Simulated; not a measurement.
# O7Be4Se, PBE with spin-orbit coupling: a self-consistent calculation at fixed positions

Program: an electronic-structure code (development build), plane waves with its own PAW datasets. The cell is a known structure type with other elements put in, then strained and with its atoms displaced. It was generated, and needn't be a real material.

## Input

Lengths are in Å, energies in eV and positions fractional. Keys for the starting density, mixing and convergence are left out.

```yaml
crystal:
  lattice:
    - [0.017589, 3.697907, 3.696547]
    - [3.687931, 0.088034, 3.626102]
    - [3.724669, 3.664199, 0.051296]
  atoms:
    - { symbol: O, position: [0.748404, 0.747684, 0.754459] }
    - { symbol: O, position: [0.748781, 0.258655, 0.243991] }
    - { symbol: O, position: [0.73871, 0.249912, 0.748041] }
    - { symbol: O, position: [0.248615, 0.748452, 0.745774] }
    - { symbol: O, position: [0.252106, 0.742875, 0.263459] }
    - { symbol: O, position: [0.740183, 0.753229, 0.27268] }
    - { symbol: O, position: [0.240091, 0.246327, 0.761487] }
    - { symbol: Be, position: [0.637599, 0.614306, 0.626255] }
    - { symbol: Be, position: [0.129133, 0.622489, 0.617606] }
    - { symbol: Be, position: [0.640845, 0.634255, 0.106797] }
    - { symbol: Be, position: [0.64064, 0.109646, 0.620942] }
    - { symbol: Se, position: [0.998336, 0.013287, 0.00325] }
kpoints:
  mp_grid: { grid: [4, 4, 4], shift: [0.5, 0.5, 0.0] }
magnetization:
  noncollinear: true
  spin_orbit: true
scf:
  occupations: { method: fermi_dirac }
hamiltonian:
  pseudopotentials: { kind: paw_fr }
  xc: pbe
basis:
  ecutwfc: 420
```

## Result

- Free energy: -9816.7800 eV per cell, -818.0650 eV per atom (its zero depends on the PAW datasets)
- Energy extrapolated to zero smearing: -9816.7681 eV per cell
- Valence electrons: 66
- k-points at the start of the run: 32
- Spin: spinor wavefunctions, with every site's spin moment under 0.01 μB

Electrons near each atom are the smooth valence density's integral over a sphere (radii in Å: O 0.95, Be 1.31, Se 1.40). The spheres may overlap, only waves up to 11 Å⁻¹ are summed, and the values aren't ionic charges.

| Atom | Electrons |
|---|---|
| O 1 | 6.09 |
| O 2 | 5.92 |
| O 3 | 5.89 |
| O 4 | 5.80 |
| O 5 | 5.88 |
| O 6 | 5.87 |
| O 7 | 5.93 |
| Be 8 | 5.72 |
| Be 9 | 5.59 |
| Be 10 | 5.31 |
| Be 11 | 5.28 |
| Se 12 | 16.89 |

Long-wave Fourier components of the smooth valence density, as its integral over the cell times exp(-iG·r), in electrons:

| h k l | d, Å | Re | Im |
|---|---|---|---|
| 1 1 1 | 4.283 | 10.7 | -7.80 |
| 1 0 0 | 4.256 | 10.8 | 6.89 |
| 0 0 1 | 4.202 | 10.4 | 6.41 |
| 0 1 0 | 4.146 | 10.6 | 5.62 |
| 0 1 1 | 3.697 | 16.3 | -2.46 |
| 1 0 1 | 3.635 | 16.2 | 0.00 |
| 1 1 0 | 3.634 | 16.3 | -1.23 |
| 2 1 1 | 2.614 | 5.45 | -1.13 |
| 1 1 2 | 2.612 | 5.33 | -2.68 |
| 1 0 -1 | 2.599 | 5.58 | -0.18 |
| 1 2 1 | 2.584 | 5.35 | -1.03 |
| 1 -1 0 | 2.573 | 5.39 | 1.07 |
| 0 1 -1 | 2.528 | 5.41 | -2.16 |
| 1 2 2 | 2.235 | 9.39 | 1.62 |

This state isn't known to be the ground state.
